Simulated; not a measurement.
# K3Rh8P8, a composed functional +U: a self-consistent calculation at fixed positions

Program: an electronic-structure code (development build), plane waves with its own PAW datasets. The cell is a crystal's, with a point defect. It was generated, and needn't be a real material.

## Input

Lengths are in Å, energies in eV and positions fractional. Keys for the starting density, mixing and convergence are left out.

```yaml
crystal:
  lattice:
    - [0.004354, 7.716314, -0.103982]
    - [7.722635, 0.004354, 0.016112]
    - [1.91828, 2.017082, -6.494349]
  atoms:
    - { symbol: K, position: [0.020768, 0.036031, 0.98459] }
    - { symbol: K, position: [0.492918, 0.017478, 0.015513] }
    - { symbol: K, position: [0.527157, 0.510888, 0.977574] }
    - { symbol: Rh, position: [0.382003, 0.155105, 0.488347] }
    - { symbol: Rh, position: [0.388415, 0.594716, 0.509605] }
    - { symbol: Rh, position: [0.851683, 0.108304, 0.500298] }
    - { symbol: Rh, position: [0.877408, 0.632341, 0.503084] }
    - { symbol: Rh, position: [0.118084, 0.395451, 0.54662] }
    - { symbol: Rh, position: [0.129855, 0.858588, 0.491283] }
    - { symbol: Rh, position: [0.626342, 0.341295, 0.510963] }
    - { symbol: Rh, position: [0.632834, 0.851434, 0.504662] }
    - { symbol: P, position: [0.17828, 0.175454, 0.244977] }
    - { symbol: P, position: [0.15933, 0.67846, 0.300581] }
    - { symbol: P, position: [0.697697, 0.168181, 0.297527] }
    - { symbol: P, position: [0.703897, 0.706015, 0.27002] }
    - { symbol: P, position: [0.328695, 0.351713, 0.66852] }
    - { symbol: P, position: [0.298791, 0.816588, 0.746574] }
    - { symbol: P, position: [0.835275, 0.331375, 0.709577] }
    - { symbol: P, position: [0.844031, 0.820297, 0.722579] }
kpoints:
  mp_grid: { grid: [3, 3, 3], shift: [0.5, 0.5, 0.0] }
magnetization:
  spin_polarized: false
scf:
  occupations: { method: fermi_dirac, width: 0.0546 }
  lower_state_search: "off"
hamiltonian:
  pseudopotentials: { kind: paw }
  xc: { exchange: r2scan, correlation: pbe }
  hubbard:
    projectors: all-electron-ortho-atomic
    sites: [{ species: Rh, l: d, u_eff: 3.88 }]
basis:
  ecutwfc: 500
```

## Result

- Free energy: -62004.4132 eV per cell, -3263.3902 eV per atom (its zero depends on the PAW datasets)
- Energy extrapolated to zero smearing: -62004.3858 eV per cell
- Valence electrons: 203
- k-points at the start of the run: 14
- Spin: not polarised

Electrons near each atom are the smooth valence density's integral over a sphere (radii in Å: K 1.40, Rh 1.40, P 1.39). The spheres may overlap, only waves up to 11 Å⁻¹ are summed, and the values aren't ionic charges.

| Atom | Electrons |
|---|---|
| K 1 | 7.90 |
| K 2 | 7.87 |
| K 3 | 7.86 |
| Rh 4 | 16.57 |
| Rh 5 | 16.97 |
| Rh 6 | 16.78 |
| Rh 7 | 16.88 |
| Rh 8 | 17.03 |
| Rh 9 | 16.69 |
| Rh 10 | 16.84 |
| Rh 11 | 16.65 |
| P 12 | 4.28 |
| P 13 | 5.10 |
| P 14 | 5.24 |
| P 15 | 4.70 |
| P 16 | 6.71 |
| P 17 | 4.29 |
| P 18 | 4.98 |
| P 19 | 4.78 |

Eigenvalues of the Hubbard occupation matrices (for one spin):

- Rh 4 4d: 0.77 0.82 0.86 0.87 0.91
- Rh 5 4d: 0.78 0.83 0.86 0.89 0.90
- Rh 6 4d: 0.78 0.81 0.84 0.87 0.91
- Rh 7 4d: 0.79 0.82 0.83 0.87 0.89
- Rh 8 4d: 0.78 0.82 0.85 0.89 0.91
- Rh 9 4d: 0.80 0.81 0.83 0.87 0.89
- Rh 10 4d: 0.76 0.83 0.84 0.89 0.91
- Rh 11 4d: 0.78 0.81 0.83 0.89 0.90

Long-wave Fourier components of the smooth valence density, as its integral over the cell times exp(-iG·r), in electrons:

| h k l | d, Å | Re | Im |
|---|---|---|---|
| 0 1 0 | 7.409 | 3.31 | -1.57 |
| 1 0 0 | 7.339 | -7.22 | 3.60 |
| 0 0 1 | 6.471 | -105 | 5.98 |
| 1 0 1 | 5.829 | -3.12 | -1.96 |
| 0 1 1 | 5.742 | 13.6 | -9.26 |
| 1 -1 0 | 5.454 | 8.38 | -1.69 |
| 1 1 1 | 5.061 | 6.03 | -17.5 |
| 1 1 0 | 5.003 | 6.15 | 11.0 |
| 0 1 -1 | 4.308 | 9.18 | 6.52 |
| 1 0 -1 | 4.246 | -5.36 | -5.69 |
| 1 -1 1 | 4.216 | 0.39 | 0.51 |
| 1 -1 -1 | 4.126 | 10.5 | -1.18 |
| 2 0 1 | 3.724 | 10.4 | -1.32 |
| 0 2 0 | 3.704 | -1.50 | -4.05 |

This state isn't known to be the ground state.
